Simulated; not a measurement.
# CoK3O8C, a composed functional: a self-consistent calculation at fixed positions

Program: an electronic-structure code (development build), plane waves with its own PAW datasets. The cell is a known structure type with other elements put in, at an estimated volume. It was generated, and needn't be a real material.

## Input

Lengths are in Å, energies in eV and positions fractional. Keys for the starting density, mixing and convergence are left out.

```yaml
crystal:
  lattice:
    - [4.5485607, 4.69866308, 0.0]
    - [4.5485607, -4.69866308, 0.0]
    - [3.07432186, 0.0, -4.75399351]
  atoms:
    - { symbol: Co, position: [0.41528, 0.41528, 0.79619] }
    - { symbol: K, position: [0.0055, 0.0055, 0.7153] }
    - { symbol: K, position: [0.77035, 0.33365, 0.15714] }
    - { symbol: K, position: [0.33365, 0.77035, 0.15714] }
    - { symbol: O, position: [0.3083, 0.3083, 0.1407] }
    - { symbol: O, position: [0.6639, 0.6639, 0.7278] }
    - { symbol: O, position: [0.6616, 0.6616, 0.3377] }
    - { symbol: O, position: [0.9232, 0.9232, 0.304] }
    - { symbol: O, position: [0.4437, 0.1649, 0.7023] }
    - { symbol: O, position: [0.1649, 0.4437, 0.7023] }
    - { symbol: O, position: [0.6468, 0.232, 0.7336] }
    - { symbol: O, position: [0.232, 0.6468, 0.7336] }
    - { symbol: C, position: [0.7554, 0.7554, 0.446] }
kpoints:
  mp_grid: { grid: [3, 3, 4], shift: [0.0, 0.0, 0.0] }
magnetization:
  spin_polarized: false
scf:
  occupations: { method: fermi_dirac }
  lower_state_search: "off"
hamiltonian:
  pseudopotentials: { kind: paw }
  xc: { exchange: pbe, correlation: pbe }
basis:
  ecutwfc: 420
```

## Result

- Free energy: -14524.0160 eV per cell, -1117.2320 eV per atom (its zero depends on the PAW datasets)
- Energy extrapolated to zero smearing: -14523.8343 eV per cell
- Valence electrons: 96
- k-points at the start of the run: 14
- Spin: not polarised

Electrons near each atom are the smooth valence density's integral over a sphere (radii in Å: Co 1.39, K 1.40, O 0.95, C 1.06). The spheres may overlap, only waves up to 11 Å⁻¹ are summed, and the values aren't ionic charges.

| Atom | Electrons |
|---|---|
| Co 1 | 18.09 |
| K 2 | 7.82 |
| K 3 | 7.85 |
| K 4 | 7.85 |
| O 5 | 5.62 |
| O 6 | 5.85 |
| O 7 | 5.91 |
| O 8 | 5.92 |
| O 9 | 5.60 |
| O 10 | 5.60 |
| O 11 | 5.59 |
| O 12 | 5.59 |
| C 13 | 5.78 |

Long-wave Fourier components of the smooth valence density, as its integral over the cell times exp(-iG·r), in electrons:

| h k l | d, Å | Re | Im |
|---|---|---|---|
| 0 1 0 | 5.928 | -16.5 | -4.72 |
| 1 0 0 | 5.928 | -16.5 | -4.72 |
| 0 1 1 | 4.834 | 7.36 | -20.9 |
| 1 0 1 | 4.834 | 7.36 | -20.9 |
| 0 0 1 | 4.754 | 1.40 | 20.2 |
| 1 -1 0 | 4.699 | 22.4 | 0.00 |
| 1 1 1 | 4.345 | -15.5 | 5.11 |
| 1 1 0 | 3.820 | 13.9 | 15.8 |
| 1 -1 1 | 3.342 | -5.63 | 8.49 |
| 1 -1 -1 | 3.342 | -5.63 | -8.49 |
| 2 0 1 | 3.190 | 4.36 | 24.3 |
| 0 2 1 | 3.190 | 4.36 | 24.3 |
| 0 1 -1 | 3.122 | -17.0 | 2.78 |
| 1 0 -1 | 3.122 | -17.0 | 2.78 |

This state isn't known to be the ground state.
